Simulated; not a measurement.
# Li4Be2Si2Br8, a composed functional: a self-consistent calculation at fixed positions

Program: an electronic-structure code (development build), plane waves with its own PAW datasets. The cell is a known structure type with other elements put in, at an estimated volume, with no exact symmetry. It was generated, and needn't be a real material.

## Input

Lengths are in Å, energies in eV and positions fractional. Keys for the starting density, mixing and convergence are left out.

```yaml
crystal:
  lattice:
    - [6.12439119, -0.01306852, 0.29068805]
    - [-0.01382257, 6.50475797, -0.13614903]
    - [0.33453722, -0.16850297, 8.03886946]
  atoms:
    - { symbol: Li, position: [0.00339, 0.160374, 0.550967] }
    - { symbol: Li, position: [0.505488, 0.817522, 0.049782] }
    - { symbol: Li, position: [0.493214, 0.315528, 0.740374] }
    - { symbol: Li, position: [0.010678, 0.677121, 0.236732] }
    - { symbol: Be, position: [0.518809, 0.322017, 0.245862] }
    - { symbol: Be, position: [0.016493, 0.668257, 0.745885] }
    - { symbol: Si, position: [0.009506, 0.156942, 0.993546] }
    - { symbol: Si, position: [0.494568, 0.839533, 0.49785] }
    - { symbol: Br, position: [0.3459, 0.167322, 0.049596] }
    - { symbol: Br, position: [0.861272, 0.846725, 0.545411] }
    - { symbol: Br, position: [0.426993, 0.141342, 0.457357] }
    - { symbol: Br, position: [0.929406, 0.835694, 0.950404] }
    - { symbol: Br, position: [0.4093, 0.652761, 0.237879] }
    - { symbol: Br, position: [0.917648, 0.354863, 0.728217] }
    - { symbol: Br, position: [0.864185, 0.362154, 0.210406] }
    - { symbol: Br, position: [0.336568, 0.644788, 0.700912] }
kpoints:
  mp_grid: { grid: [3, 3, 3], shift: [0.5, 0.0, 0.5] }
magnetization:
  spin_polarized: false
scf:
  occupations: { method: fermi_dirac, width: 0.1367 }
  lower_state_search: "off"
hamiltonian:
  pseudopotentials: { kind: paw }
  xc:
    exchange: { pbe: { weight: 1.0, kappa: 0.975, mu: 0.1827 } }
    correlation: { pbe: { weight: 1.0, beta: 0.0404 } }
basis:
  ecutwfc: 420
```

## Result

- Free energy: -24455.4635 eV per cell, -1528.4665 eV per atom (its zero depends on the PAW datasets)
- Energy extrapolated to zero smearing: -24455.2413 eV per cell
- Valence electrons: 80
- k-points at the start of the run: 14
- Spin: not polarised

Electrons near each atom are the smooth valence density's integral over a sphere (radii in Å: Li 1.40, Be 1.31, Si 1.40, Br 1.40). The spheres may overlap, only waves up to 11 Å⁻¹ are summed, and the values aren't ionic charges.

| Atom | Electrons |
|---|---|
| Li 1 | 3.65 |
| Li 2 | 3.34 |
| Li 3 | 2.70 |
| Li 4 | 2.90 |
| Be 5 | 2.32 |
| Be 6 | 2.82 |
| Si 7 | 3.99 |
| Si 8 | 4.06 |
| Br 9 | 6.38 |
| Br 10 | 6.30 |
| Br 11 | 6.48 |
| Br 12 | 6.47 |
| Br 13 | 6.35 |
| Br 14 | 6.36 |
| Br 15 | 6.36 |
| Br 16 | 6.42 |

Long-wave Fourier components of the smooth valence density, as its integral over the cell times exp(-iG·r), in electrons:

| h k l | d, Å | Re | Im |
|---|---|---|---|
| 0 0 1 | 8.009 | -0.81 | 0.12 |
| 0 1 0 | 6.500 | 0.79 | 0.64 |
| 1 0 0 | 6.107 | 1.51 | -1.71 |
| 0 1 -1 | 5.153 | -0.06 | -2.05 |
| 1 0 1 | 5.079 | 3.91 | 5.16 |
| 0 1 1 | 4.947 | -1.66 | -1.45 |
| 1 0 -1 | 4.661 | 4.65 | -8.01 |
| 1 -1 0 | 4.454 | -0.95 | 0.94 |
| 1 1 0 | 4.447 | -0.33 | -0.85 |
| 1 -1 1 | 4.057 | -0.35 | -0.07 |
| 0 0 2 | 4.004 | -0.21 | -9.47 |
| 1 1 1 | 3.949 | -3.43 | 0.47 |
| 1 1 -1 | 3.830 | 3.93 | -4.17 |
| 1 -1 -1 | 3.747 | 4.24 | -4.51 |

This state isn't known to be the ground state.
